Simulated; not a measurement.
# Tb2Cu2As4, PBE: a self-consistent calculation at fixed positions

Program: an electronic-structure code (development build), plane waves with its own PAW datasets. The cell is a known structure type with other elements put in, then strained and with its atoms displaced. It was generated, and needn't be a real material.

## Input

Lengths are in Å, energies in eV and positions fractional. Keys for the starting density, mixing and convergence are left out.

```yaml
crystal:
  lattice:
    - [4.096898, 0.010125, 0.004541]
    - [0.010125, 4.099256, 0.002264]
    - [0.01055, 0.005259, 9.450289]
  atoms:
    - { symbol: Tb, position: [0.324874, 0.257297, 0.74549] }
    - { symbol: Tb, position: [0.737613, 0.798466, 0.285028] }
    - { symbol: Cu, position: [0.76951, 0.243272, 0.014023] }
    - { symbol: Cu, position: [0.273391, 0.764917, 0.019466] }
    - { symbol: As, position: [0.757043, 0.257358, 0.512499] }
    - { symbol: As, position: [0.286106, 0.713524, 0.497348] }
    - { symbol: As, position: [0.208582, 0.220987, 0.159533] }
    - { symbol: As, position: [0.750359, 0.731508, 0.835865] }
kpoints:
  mp_grid: { grid: [5, 5, 2], shift: [0.5, 0.5, 0.5] }
magnetization:
  spin_polarized: false
scf:
  occupations: { method: fermi_dirac }
  lower_state_search: "off"
hamiltonian:
  pseudopotentials: { kind: paw }
  xc: pbe
basis:
  ecutwfc: 420
```

## Result

- Free energy: -52557.6123 eV per cell, -6569.7015 eV per atom (its zero depends on the PAW datasets)
- Energy extrapolated to zero smearing: -52556.8226 eV per cell
- Valence electrons: 136
- k-points at the start of the run: 25
- Spin: not polarised

Electrons near each atom are the smooth valence density's integral over a sphere (radii in Å: Tb 1.40, Cu 1.40, As 1.40). The spheres may overlap, only waves up to 11 Å⁻¹ are summed, and the values aren't ionic charges.

| Atom | Electrons |
|---|---|
| Tb 1 | 16.91 |
| Tb 2 | 16.93 |
| Cu 3 | 18.57 |
| Cu 4 | 18.54 |
| As 5 | 13.99 |
| As 6 | 14.00 |
| As 7 | 14.29 |
| As 8 | 14.11 |

Long-wave Fourier components of the smooth valence density, as its integral over the cell times exp(-iG·r), in electrons:

| h k l | d, Å | Re | Im |
|---|---|---|---|
| 0 0 1 | 9.450 | 18.7 | -2.34 |
| 0 0 2 | 4.725 | 17.9 | -3.32 |
| 0 1 0 | 4.099 | 3.37 | -0.87 |
| 1 0 0 | 4.097 | -7.01 | 2.26 |
| 0 1 1 | 3.762 | 13.2 | -10.3 |
| 1 0 1 | 3.762 | 8.08 | -10.2 |
| 0 1 -1 | 3.759 | -3.55 | 5.24 |
| 1 0 -1 | 3.756 | -0.64 | 4.58 |
| 0 0 3 | 3.150 | -4.27 | -10.8 |
| 1 0 2 | 3.099 | -19.8 | -2.85 |
| 0 1 2 | 3.098 | -28.4 | -0.99 |
| 0 1 -2 | 3.095 | 20.9 | 2.28 |
| 1 0 -2 | 3.092 | 25.7 | 2.02 |
| 1 1 0 | 2.905 | 8.37 | -2.65 |

This state isn't known to be the ground state.
